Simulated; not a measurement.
# F6Ba2TlBi, PBE with spin-orbit coupling: a self-consistent calculation at fixed positions

Program: an electronic-structure code (development build), plane waves with its own PAW datasets. The cell is a known structure type with other elements put in, then strained and with its atoms displaced. It was generated, and needn't be a real material.

## Input

Lengths are in Å, energies in eV and positions fractional. Keys for the starting density, mixing and convergence are left out.

```yaml
crystal:
  lattice:
    - [6.24302, -0.019008, 0.007271]
    - [3.088209, 5.367675, 0.014923]
    - [3.105173, 1.787147, 5.094259]
  atoms:
    - { symbol: F, position: [0.227433, 0.284905, 0.737915] }
    - { symbol: F, position: [0.724632, 0.230355, 0.297982] }
    - { symbol: F, position: [0.299716, 0.723308, 0.232062] }
    - { symbol: F, position: [0.771962, 0.697936, 0.270848] }
    - { symbol: F, position: [0.277505, 0.769101, 0.698728] }
    - { symbol: F, position: [0.705409, 0.26971, 0.770167] }
    - { symbol: Ba, position: [0.266113, 0.261612, 0.244987] }
    - { symbol: Ba, position: [0.743692, 0.733076, 0.749639] }
    - { symbol: Tl, position: [0.504466, 0.499972, 0.498038] }
    - { symbol: Bi, position: [0.999347, 0.001589, 0.996583] }
kpoints:
  mp_grid: { grid: [4, 4, 4], shift: [0.5, 0.0, 0.0] }
magnetization:
  noncollinear: true
  spin_orbit: true
scf:
  occupations: { method: fermi_dirac }
hamiltonian:
  pseudopotentials: { kind: paw_fr }
  xc: pbe
basis:
  ecutwfc: 420
```

## Result

- Free energy: -40678.0816 eV per cell, -4067.8082 eV per atom (its zero depends on the PAW datasets)
- Energy extrapolated to zero smearing: -40678.0274 eV per cell
- Valence electrons: 90
- k-points at the start of the run: 32
- Spin: spinor wavefunctions, with every site's spin moment under 0.01 μB

Electrons near each atom are the smooth valence density's integral over a sphere (radii in Å: F 0.96, Ba 1.40, Tl 1.40, Bi 1.40). The spheres may overlap, only waves up to 11 Å⁻¹ are summed, and the values aren't ionic charges.

| Atom | Electrons |
|---|---|
| F 1 | 6.74 |
| F 2 | 6.75 |
| F 3 | 6.74 |
| F 4 | 6.75 |
| F 5 | 6.74 |
| F 6 | 6.75 |
| Ba 7 | 7.34 |
| Ba 8 | 7.34 |
| Tl 9 | 11.90 |
| Bi 10 | 13.03 |

Long-wave Fourier components of the smooth valence density, as its integral over the cell times exp(-iG·r), in electrons:

| h k l | d, Å | Re | Im |
|---|---|---|---|
| 1 0 0 | 5.110 | -3.46 | 0.43 |
| 0 0 1 | 5.087 | -2.01 | 0.12 |
| 1 1 1 | 5.074 | 2.32 | 0.33 |
| 0 1 0 | 5.067 | -3.39 | -0.36 |
| 1 0 1 | 4.416 | 21.2 | 0.30 |
| 0 1 1 | 4.401 | 21.1 | 0.22 |
| 1 1 0 | 4.392 | 21.1 | -0.81 |
| 1 0 -1 | 3.122 | 12.0 | -1.01 |
| 2 1 1 | 3.121 | 12.0 | -0.50 |
| 1 -1 0 | 3.121 | 11.8 | -0.50 |
| 1 1 2 | 3.114 | 12.2 | 0.35 |
| 0 1 -1 | 3.107 | 11.4 | -1.57 |
| 1 2 1 | 3.096 | 11.8 | -0.62 |
| 2 0 1 | 2.668 | 9.82 | 0.17 |

This state isn't known to be the ground state.
